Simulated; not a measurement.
# Cd2Se2, PBEsol: a self-consistent calculation at fixed positions

Program: an electronic-structure code (development build), plane waves with its own PAW datasets. The cell matches entry 9016056 of the Crystallography Open Database, at 0.980 times its volume per atom.

## Input

Lengths are in Å, energies in eV and positions fractional. Keys for the starting density, mixing and convergence are left out.

```yaml
crystal:
  lattice:
    - [2.135063, 3.698034, 0.0]
    - [-2.135063, 3.698034, 0.0]
    - [0.0, 0.0, 6.962916]
  atoms:
    - { symbol: Cd, position: [0.33333, 0.33334, 0.0] }
    - { symbol: Cd, position: [0.66666, 0.66667, 0.5] }
    - { symbol: Se, position: [0.33333, 0.33334, 0.37679] }
    - { symbol: Se, position: [0.66666, 0.66667, 0.87679] }
kpoints:
  mp_grid: { grid: [5, 5, 3], shift: [0.0, 0.0, 0.0] }
magnetization:
  spin_polarized: false
scf:
  occupations: { method: gaussian, width: 0.0584 }
  lower_state_search: "off"
hamiltonian:
  pseudopotentials: { kind: paw }
  xc: pbesol
basis:
  ecutwfc: 420
```

## Result

- Free energy: -27218.7877 eV per cell, -6804.6969 eV per atom (its zero depends on the PAW datasets)
- Energy extrapolated to zero smearing: -27218.7877 eV per cell
- Valence electrons: 72
- k-points at the start of the run: 10
- Spin: not polarised

Electrons near each atom are the smooth valence density's integral over a sphere (radii in Å: Cd 1.40, Se 1.40). The spheres may overlap, only waves up to 11 Å⁻¹ are summed, and the values aren't ionic charges.

| Atom | Electrons |
|---|---|
| Cd 1 | 18.80 |
| Cd 2 | 18.80 |
| Se 3 | 15.14 |
| Se 4 | 15.14 |

Long-wave Fourier components of the smooth valence density, as its integral over the cell times exp(-iG·r), in electrons:

| h k l | d, Å | Re | Im |
|---|---|---|---|
| 0 1 0 | 3.698 | -27.4 | 0.00 |
| 1 0 0 | 3.698 | -27.4 | 0.00 |
| 1 1 0 | 3.698 | -27.4 | 0.00 |
| 0 0 2 | 3.482 | 29.9 | 23.8 |
| 0 1 1 | 3.266 | -13.9 | -10.3 |
| 0 1 -1 | 3.266 | 13.9 | -10.3 |
| 1 0 1 | 3.266 | -13.9 | -10.3 |
| 1 0 -1 | 3.266 | 13.9 | -10.3 |
| 1 1 1 | 3.266 | 13.9 | 10.3 |
| 1 1 -1 | 3.266 | -13.9 | 10.3 |
| 0 1 2 | 2.535 | -12.1 | -9.61 |
| 0 1 -2 | 2.535 | -12.1 | 9.61 |
| 1 0 2 | 2.535 | -12.1 | -9.61 |
| 1 0 -2 | 2.535 | -12.1 | 9.61 |

This state isn't known to be the ground state.
